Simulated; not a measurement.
# In2F6, r2SCAN with spin-orbit coupling: a self-consistent calculation at fixed positions

Program: an electronic-structure code (development build), plane waves with its own PAW datasets. The cell is a known structure type with other elements put in, at an estimated volume. It was generated, and needn't be a real material.

## Input

Lengths are in Å, energies in eV and positions fractional. Keys for the starting density, mixing and convergence are left out.

```yaml
crystal:
  lattice:
    - [5.333702, 0.0, 0.0]
    - [-2.666851, 4.619128, 0.0]
    - [-2.666851, 1.539709, 4.78946]
  atoms:
    - { symbol: In, position: [0.0, 0.0, 0.0] }
    - { symbol: In, position: [0.5, 0.5, 0.5] }
    - { symbol: F, position: [0.8771, 0.75, 0.75] }
    - { symbol: F, position: [0.25, 0.3771, 0.75] }
    - { symbol: F, position: [0.6229, 0.1229, 0.75] }
    - { symbol: F, position: [0.1229, 0.25, 0.25] }
    - { symbol: F, position: [0.75, 0.6229, 0.25] }
    - { symbol: F, position: [0.3771, 0.8771, 0.25] }
kpoints:
  mp_grid: { grid: [4, 4, 4], shift: [0.0, 0.0, 0.5] }
magnetization:
  noncollinear: true
  spin_orbit: true
scf:
  occupations: { method: fermi_dirac }
hamiltonian:
  pseudopotentials: { kind: paw_fr }
  xc: r2scan
basis:
  ecutwfc: 500
```

## Result

- Free energy: -16067.6391 eV per cell, -2008.4549 eV per atom (its zero depends on the PAW datasets)
- Energy extrapolated to zero smearing: -16067.6391 eV per cell
- Valence electrons: 68
- k-points at the start of the run: 64 (the crystal's symmetry wasn't imposed)
- Spin: spinor wavefunctions, with every site's spin moment under 0.01 μB

Electrons near each atom are the smooth valence density's integral over a sphere (radii in Å: In 1.40, F 0.96). The spheres may overlap, only waves up to 11 Å⁻¹ are summed, and the values aren't ionic charges.

| Atom | Electrons |
|---|---|
| In 1 | 11.64 |
| In 2 | 11.64 |
| F 3 | 6.77 |
| F 4 | 6.77 |
| F 5 | 6.77 |
| F 6 | 6.77 |
| F 7 | 6.77 |
| F 8 | 6.77 |

Long-wave Fourier components of the smooth valence density, as its integral over the cell times exp(-iG·r), in electrons:

| h k l | d, Å | Re | Im |
|---|---|---|---|
| 0 1 1 | 3.885 | 22.5 | 0.00 |
| 1 0 -1 | 3.885 | 22.5 | 0.00 |
| 1 -1 0 | 3.885 | 22.5 | 0.00 |
| 0 1 -1 | 2.836 | 10.0 | 0.00 |
| 1 0 1 | 2.836 | 10.0 | 0.00 |
| 1 -1 -2 | 2.836 | 10.0 | 0.00 |
| 1 1 0 | 2.667 | -1.04 | 0.00 |
| 1 -2 -1 | 2.667 | -1.04 | 0.00 |
| 2 -1 -1 | 2.667 | -1.04 | 0.00 |
| 0 0 2 | 2.395 | -16.3 | 0.00 |
| 1 1 -1 | 2.330 | 22.6 | 0.00 |
| 1 -2 0 | 2.330 | -22.6 | 0.00 |
| 1 1 1 | 2.330 | -22.6 | 0.00 |
| 1 -2 -2 | 2.330 | 22.6 | 0.00 |

This state isn't known to be the ground state.
